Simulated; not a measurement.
# CoAgF3, r2SCAN: a self-consistent calculation at fixed positions

Program: an electronic-structure code (development build), plane waves with its own PAW datasets. The cell is a known structure type with other elements put in, at an estimated volume. It was generated, and needn't be a real material.

## Input

Lengths are in Å, energies in eV and positions fractional. Keys for the starting density, mixing and convergence are left out.

```yaml
crystal:
  lattice:
    - [3.7830288, 0.0, 0.0]
    - [0.0, 3.7830288, 0.0]
    - [0.0, 0.0, 3.7830288]
  atoms:
    - { symbol: Co, position: [0.5, 0.5, 0.5] }
    - { symbol: Ag, position: [0.0, 0.0, 0.0] }
    - { symbol: F, position: [0.5, 0.5, 0.0] }
    - { symbol: F, position: [0.0, 0.5, 0.5] }
    - { symbol: F, position: [0.5, 0.0, 0.5] }
kpoints:
  mp_grid: { grid: [5, 5, 5], shift: [0.0, 0.0, 0.0] }
magnetization:
  spin_polarized: false
scf:
  occupations: { method: fermi_dirac }
  lower_state_search: "off"
hamiltonian:
  pseudopotentials: { kind: paw }
  xc: r2scan
basis:
  ecutwfc: 500
```

## Result

- Free energy: -15163.4613 eV per cell, -3032.6923 eV per atom (its zero depends on the PAW datasets)
- Energy extrapolated to zero smearing: -15163.4352 eV per cell
- Valence electrons: 57
- k-points at the start of the run: 10
- Spin: not polarised

Electrons near each atom are the smooth valence density's integral over a sphere (radii in Å: Co 1.39, Ag 1.40, F 0.96). The spheres may overlap, only waves up to 11 Å⁻¹ are summed, and the values aren't ionic charges.

| Atom | Electrons |
|---|---|
| Co 1 | 17.71 |
| Ag 2 | 17.79 |
| F 3 | 6.78 |
| F 4 | 6.78 |
| F 5 | 6.78 |

Long-wave Fourier components of the smooth valence density, as its integral over the cell times exp(-iG·r), in electrons:

| h k l | d, Å | Re | Im |
|---|---|---|---|
| 0 0 1 | 3.783 | -5.24 | 0.00 |
| 0 1 0 | 3.783 | -5.24 | 0.00 |
| 1 0 0 | 3.783 | -5.24 | 0.00 |
| 0 1 1 | 2.675 | 18.3 | 0.00 |
| 0 1 -1 | 2.675 | 18.3 | 0.00 |
| 1 0 1 | 2.675 | 18.3 | 0.00 |
| 1 0 -1 | 2.675 | 18.3 | 0.00 |
| 1 1 0 | 2.675 | 18.3 | 0.00 |
| 1 -1 0 | 2.675 | 18.3 | 0.00 |
| 1 1 1 | 2.184 | 12.3 | 0.00 |
| 1 1 -1 | 2.184 | 12.3 | 0.00 |
| 1 -1 1 | 2.184 | 12.3 | 0.00 |
| 1 -1 -1 | 2.184 | 12.3 | 0.00 |
| 0 0 2 | 1.891 | 28.3 | 0.00 |

This state isn't known to be the ground state.
